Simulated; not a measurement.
# Dy3B4, PBE: a self-consistent calculation at fixed positions

Program: an electronic-structure code (development build), plane waves with its own PAW datasets. The cell is a known structure type with other elements put in, then strained and with its atoms displaced. It was generated, and needn't be a real material.

## Input

Lengths are in Å, energies in eV and positions fractional. Keys for the starting density, mixing and convergence are left out.

```yaml
crystal:
  lattice:
    - [-0.016293, 3.710447, -0.018359]
    - [3.619297, -0.015878, -0.04793]
    - [1.907783, 1.886958, -8.100221]
  atoms:
    - { symbol: Dy, position: [0.997394, 0.004137, 0.985212], spin: 5.0 }
    - { symbol: Dy, position: [0.304567, 0.804571, 0.388231], spin: 5.0 }
    - { symbol: Dy, position: [0.692718, 0.196109, 0.625691], spin: 5.0 }
    - { symbol: B, position: [0.422354, 0.436928, 0.139107] }
    - { symbol: B, position: [0.559951, 0.540411, 0.882294] }
    - { symbol: B, position: [0.12095, 0.616624, 0.73205] }
    - { symbol: B, position: [0.850815, 0.354218, 0.272804] }
kpoints:
  mp_grid: { grid: [5, 5, 3], shift: [0.5, 0.0, 0.0] }
magnetization:
  spin_polarized: true
scf:
  occupations: { method: fermi_dirac, width: 0.1192 }
hamiltonian:
  pseudopotentials: { kind: paw }
  xc: pbe
basis:
  ecutwfc: 420
```

## Result

- Free energy: -32440.0841 eV per cell, -4634.2977 eV per atom (its zero depends on the PAW datasets)
- Energy extrapolated to zero smearing: -32439.7626 eV per cell
- Valence electrons: 72
- k-points at the start of the run: 38
- Spin: collinear
- Total spin moment of the cell: about 14.7 μB

Electrons near each atom are the smooth valence density's integral over a sphere (radii in Å: Dy 1.40, B 1.15). The spheres may overlap, only waves up to 11 Å⁻¹ are summed, and the values aren't ionic charges. The spin moments are the program's own, from other spheres that don't overlap.

| Atom | Electrons | Spin moment, μB |
|---|---|---|
| Dy 1 | 17.85 | 4.83 |
| Dy 2 | 17.94 | 4.76 |
| Dy 3 | 17.96 | 4.78 |
| B 4 | 2.56 | -0.01 |
| B 5 | 2.61 | 0.00 |
| B 6 | 2.60 | 0.01 |
| B 7 | 2.54 | 0.00 |

Long-wave Fourier components of the smooth valence density, as its integral over the cell times exp(-iG·r), in electrons:

| h k l | d, Å | Re | Im |
|---|---|---|---|
| 0 0 1 | 8.065 | -5.64 | 2.67 |
| 0 0 2 | 4.032 | 13.0 | 2.73 |
| 1 0 1 | 3.624 | 2.25 | 2.16 |
| 1 0 0 | 3.608 | 3.54 | 0.18 |
| 0 1 1 | 3.551 | 19.8 | 0.21 |
| 0 1 0 | 3.511 | 17.8 | -0.83 |
| 1 0 2 | 3.068 | 32.0 | 0.67 |
| 1 0 -1 | 3.039 | 31.8 | -0.17 |
| 0 1 2 | 3.039 | -8.90 | 4.30 |
| 0 1 -1 | 2.966 | -8.61 | -2.29 |
| 0 0 3 | 2.688 | 24.7 | 1.62 |
| 1 -1 0 | 2.602 | -11.3 | 0.20 |
| 1 1 1 | 2.579 | -11.2 | 1.50 |
| 1 -1 -1 | 2.485 | 27.9 | 0.38 |

This state isn't known to be the ground state. An open f shell has many self-consistent states, and a run often ends in a higher one.
